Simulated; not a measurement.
# Ir2F12Ba2, r2SCAN: a self-consistent calculation at fixed positions

Program: an electronic-structure code (development build), plane waves with its own PAW datasets. The cell is a slab in vacuum. It was generated, and needn't be a real material.

## Input

Lengths are in Å, energies in eV and positions fractional. Keys for the starting density, mixing and convergence are left out.

```yaml
crystal:
  lattice:
    - [6.210266, 0.0, 0.0]
    - [-1.381297, 4.825628, 0.0]
    - [0.0, 0.0, 24.13386443]
  atoms:
    - { symbol: Ir, position: [0.650372, 0.004095, 0.44653307] }
    - { symbol: Ir, position: [0.217797, 0.044668, 0.59348649] }
    - { symbol: F, position: [0.310387, 0.246495, 0.35220219] }
    - { symbol: F, position: [0.785785, 0.23976, 0.51518025] }
    - { symbol: F, position: [0.915267, 0.894076, 0.43577951] }
    - { symbol: F, position: [0.519, 0.007551, 0.58777928] }
    - { symbol: F, position: [0.776871, 0.339777, 0.39376904] }
    - { symbol: F, position: [0.297002, 0.335757, 0.56522094] }
    - { symbol: F, position: [0.570567, 0.787231, 0.38151065] }
    - { symbol: F, position: [0.107696, 0.818261, 0.5316918] }
    - { symbol: F, position: [0.420774, 0.035875, 0.46938939] }
    - { symbol: F, position: [0.928609, 0.079893, 0.61451087] }
    - { symbol: F, position: [0.626782, 0.693207, 0.49611099] }
    - { symbol: F, position: [0.098342, 0.682852, 0.64779781] }
    - { symbol: Ba, position: [0.160753, 0.499997, 0.44482932] }
    - { symbol: Ba, position: [0.67041, 0.603421, 0.60268029] }
kpoints:
  mp_grid: { grid: [3, 4, 1], shift: [0.5, 0.0, 0.0] }
magnetization:
  spin_polarized: false
scf:
  occupations: { method: fermi_dirac, width: 0.1068 }
  lower_state_search: "off"
hamiltonian:
  pseudopotentials: { kind: paw }
  xc: r2scan
efield:
  axis: 3
  dipole_correction: true
basis:
  ecutwfc: 500
```

## Result

- Free energy: -45538.1725 eV per cell, -2846.1358 eV per atom (its zero depends on the PAW datasets)
- Energy extrapolated to zero smearing: -45537.9410 eV per cell
- Valence electrons: 138
- k-points at the start of the run: 7
- Spin: not polarised

Electrons near each atom are the smooth valence density's integral over a sphere (radii in Å: Ir 1.40, F 0.96, Ba 1.40). The spheres may overlap, only waves up to 11 Å⁻¹ are summed, and the values aren't ionic charges.

| Atom | Electrons |
|---|---|
| Ir 1 | 17.59 |
| Ir 2 | 17.64 |
| F 3 | 6.52 |
| F 4 | 6.71 |
| F 5 | 6.78 |
| F 6 | 6.79 |
| F 7 | 6.64 |
| F 8 | 7.21 |
| F 9 | 6.69 |
| F 10 | 6.76 |
| F 11 | 7.14 |
| F 12 | 6.78 |
| F 13 | 6.76 |
| F 14 | 6.69 |
| Ba 15 | 7.28 |
| Ba 16 | 7.35 |

Long-wave Fourier components of the smooth valence density, as its integral over the cell times exp(-iG·r), in electrons:

| h k l | d, Å | Re | Im |
|---|---|---|---|
| 0 0 1 | 24.134 | -117 | 5.97 |
| 0 0 2 | 12.067 | 66.6 | -8.36 |
| 0 0 3 | 8.045 | -11.4 | 5.47 |
| 0 0 4 | 6.034 | -24.3 | 1.75 |
| 1 0 0 | 5.971 | -7.35 | 1.74 |
| 1 0 1 | 5.796 | 18.8 | 6.78 |
| 1 0 -1 | 5.796 | -3.58 | -14.9 |
| 1 0 2 | 5.351 | -27.8 | -5.34 |
| 1 0 -2 | 5.351 | 12.2 | 22.6 |
| 0 0 5 | 4.827 | 32.3 | -10.4 |
| 0 1 0 | 4.826 | 31.4 | -0.92 |
| 1 0 3 | 4.794 | 30.9 | -2.94 |
| 1 0 -3 | 4.794 | -17.6 | -18.8 |
| 0 1 1 | 4.732 | -32.7 | 4.49 |

This state isn't known to be the ground state.
